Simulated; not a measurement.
# C4Pr2Si4, BLYP: a self-consistent calculation at fixed positions

Program: an electronic-structure code (development build), plane waves with its own PAW datasets. The cell is a known structure type with other elements put in, at an estimated volume. It was generated, and needn't be a real material.

## Input

Lengths are in Å, energies in eV and positions fractional. Keys for the starting density, mixing and convergence are left out.

```yaml
crystal:
  lattice:
    - [5.813686, 0.0, 0.0]
    - [0.0, 5.813686, 0.0]
    - [0.0, 0.0, 4.121384]
  atoms:
    - { symbol: C, position: [0.1601, 0.6601, 0.5] }
    - { symbol: C, position: [0.3399, 0.1601, 0.5] }
    - { symbol: C, position: [0.8399, 0.3399, 0.5] }
    - { symbol: C, position: [0.6601, 0.8399, 0.5] }
    - { symbol: Pr, position: [0.0, 0.0, 0.0] }
    - { symbol: Pr, position: [0.5, 0.5, 0.0] }
    - { symbol: Si, position: [0.3618, 0.8618, 0.5] }
    - { symbol: Si, position: [0.1382, 0.3618, 0.5] }
    - { symbol: Si, position: [0.6382, 0.1382, 0.5] }
    - { symbol: Si, position: [0.8618, 0.6382, 0.5] }
kpoints:
  mp_grid: { grid: [3, 3, 5], shift: [0.0, 0.0, 0.0] }
magnetization:
  spin_polarized: false
scf:
  occupations: { method: fermi_dirac }
  lower_state_search: "off"
hamiltonian:
  pseudopotentials: { kind: paw }
  xc: blyp
basis:
  ecutwfc: 420
```

## Result

- Free energy: -17467.4166 eV per cell, -1746.7417 eV per atom (its zero depends on the PAW datasets)
- Energy extrapolated to zero smearing: -17467.0367 eV per cell
- Valence electrons: 58
- k-points at the start of the run: 9
- Spin: not polarised

Electrons near each atom are the smooth valence density's integral over a sphere (radii in Å: C 1.06, Pr 1.40, Si 1.40). The spheres may overlap, only waves up to 11 Å⁻¹ are summed, and the values aren't ionic charges.

| Atom | Electrons |
|---|---|
| C 1 | 4.46 |
| C 2 | 4.46 |
| C 3 | 4.46 |
| C 4 | 4.46 |
| Pr 5 | 10.58 |
| Pr 6 | 10.58 |
| Si 7 | 5.34 |
| Si 8 | 5.34 |
| Si 9 | 5.34 |
| Si 10 | 5.34 |

Long-wave Fourier components of the smooth valence density, as its integral over the cell times exp(-iG·r), in electrons:

| h k l | d, Å | Re | Im |
|---|---|---|---|
| 0 0 1 | 4.121 | -4.30 | 0.00 |
| 1 1 0 | 4.111 | 8.99 | 0.00 |
| 1 -1 0 | 4.111 | 8.99 | 0.00 |
| 1 1 1 | 2.910 | 15.3 | 0.00 |
| 1 1 -1 | 2.910 | 15.3 | 0.00 |
| 1 -1 1 | 2.910 | 15.3 | 0.00 |
| 1 -1 -1 | 2.910 | 15.3 | 0.00 |
| 0 2 0 | 2.907 | 5.87 | 0.00 |
| 2 0 0 | 2.907 | 5.87 | 0.00 |
| 1 2 0 | 2.600 | -4.40 | 0.00 |
| 1 -2 0 | 2.600 | 4.40 | 0.00 |
| 2 1 0 | 2.600 | 4.40 | 0.00 |
| 2 -1 0 | 2.600 | -4.40 | 0.00 |
| 0 2 1 | 2.375 | 11.1 | 0.00 |

This state isn't known to be the ground state.
